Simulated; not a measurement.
# Ge6Pd4, a composed functional: a self-consistent calculation at fixed positions

Program: an electronic-structure code (development build), plane waves with its own PAW datasets. The cell is a known structure type with other elements put in, at an estimated volume. It was generated, and needn't be a real material.

## Input

Lengths are in Å, energies in eV and positions fractional. Keys for the starting density, mixing and convergence are left out.

```yaml
crystal:
  lattice:
    - [1.99423015, 3.45410432, 0.0]
    - [-1.99423015, 3.45410432, 0.0]
    - [0.0, 0.0, 11.92673004]
  atoms:
    - { symbol: Ge, position: [0.0, 0.0, 0.25] }
    - { symbol: Ge, position: [0.0, 0.0, 0.75] }
    - { symbol: Pd, position: [0.3333, 0.3334, 0.143] }
    - { symbol: Pd, position: [0.6666, 0.6667, 0.643] }
    - { symbol: Pd, position: [0.3333, 0.3334, 0.357] }
    - { symbol: Pd, position: [0.6667, 0.6667, 0.857] }
    - { symbol: Ge, position: [0.3333, 0.3334, 0.93] }
    - { symbol: Ge, position: [0.6666, 0.6667, 0.43] }
    - { symbol: Ge, position: [0.3333, 0.3334, 0.57] }
    - { symbol: Ge, position: [0.6667, 0.6667, 0.07] }
kpoints:
  mp_grid: { grid: [5, 5, 2], shift: [0.0, 0.0, 0.0] }
magnetization:
  spin_polarized: false
scf:
  occupations: { method: fermi_dirac }
  lower_state_search: "off"
hamiltonian:
  pseudopotentials: { kind: paw }
  xc: { exchange: pbe, correlation: lyp }
basis:
  ecutwfc: 420
```

## Result

- Free energy: -53649.8790 eV per cell, -5364.9879 eV per atom (its zero depends on the PAW datasets)
- Energy extrapolated to zero smearing: -53649.8025 eV per cell
- Valence electrons: 156
- k-points at the start of the run: 18
- Spin: not polarised

Electrons near each atom are the smooth valence density's integral over a sphere (radii in Å: Ge 1.40, Pd 1.40). The spheres may overlap, only waves up to 11 Å⁻¹ are summed, and the values aren't ionic charges.

| Atom | Electrons |
|---|---|
| Ge 1 | 13.04 |
| Ge 2 | 13.04 |
| Pd 3 | 17.78 |
| Pd 4 | 17.78 |
| Pd 5 | 17.78 |
| Pd 6 | 17.78 |
| Ge 7 | 13.13 |
| Ge 8 | 13.13 |
| Ge 9 | 13.13 |
| Ge 10 | 13.13 |

Long-wave Fourier components of the smooth valence density, as its integral over the cell times exp(-iG·r), in electrons:

| h k l | d, Å | Re | Im |
|---|---|---|---|
| 0 0 2 | 5.963 | -7.46 | 0.00 |
| 0 1 0 | 3.454 | -25.8 | 0.01 |
| 1 0 0 | 3.454 | -25.8 | -0.01 |
| 1 1 0 | 3.454 | -25.8 | 0.01 |
| 0 1 1 | 3.318 | -18.9 | 0.01 |
| 0 1 -1 | 3.318 | 18.9 | -0.01 |
| 1 0 1 | 3.318 | -18.9 | 0.00 |
| 1 0 -1 | 3.318 | 19.0 | 0.01 |
| 1 1 1 | 3.318 | 18.9 | 0.00 |
| 1 1 -1 | 3.318 | -19.0 | 0.01 |
| 0 1 2 | 2.989 | -26.4 | 0.00 |
| 0 1 -2 | 2.989 | -26.4 | 0.00 |
| 1 0 2 | 2.989 | -26.4 | 0.00 |
| 1 0 -2 | 2.989 | -26.4 | 0.00 |

This state isn't known to be the ground state.
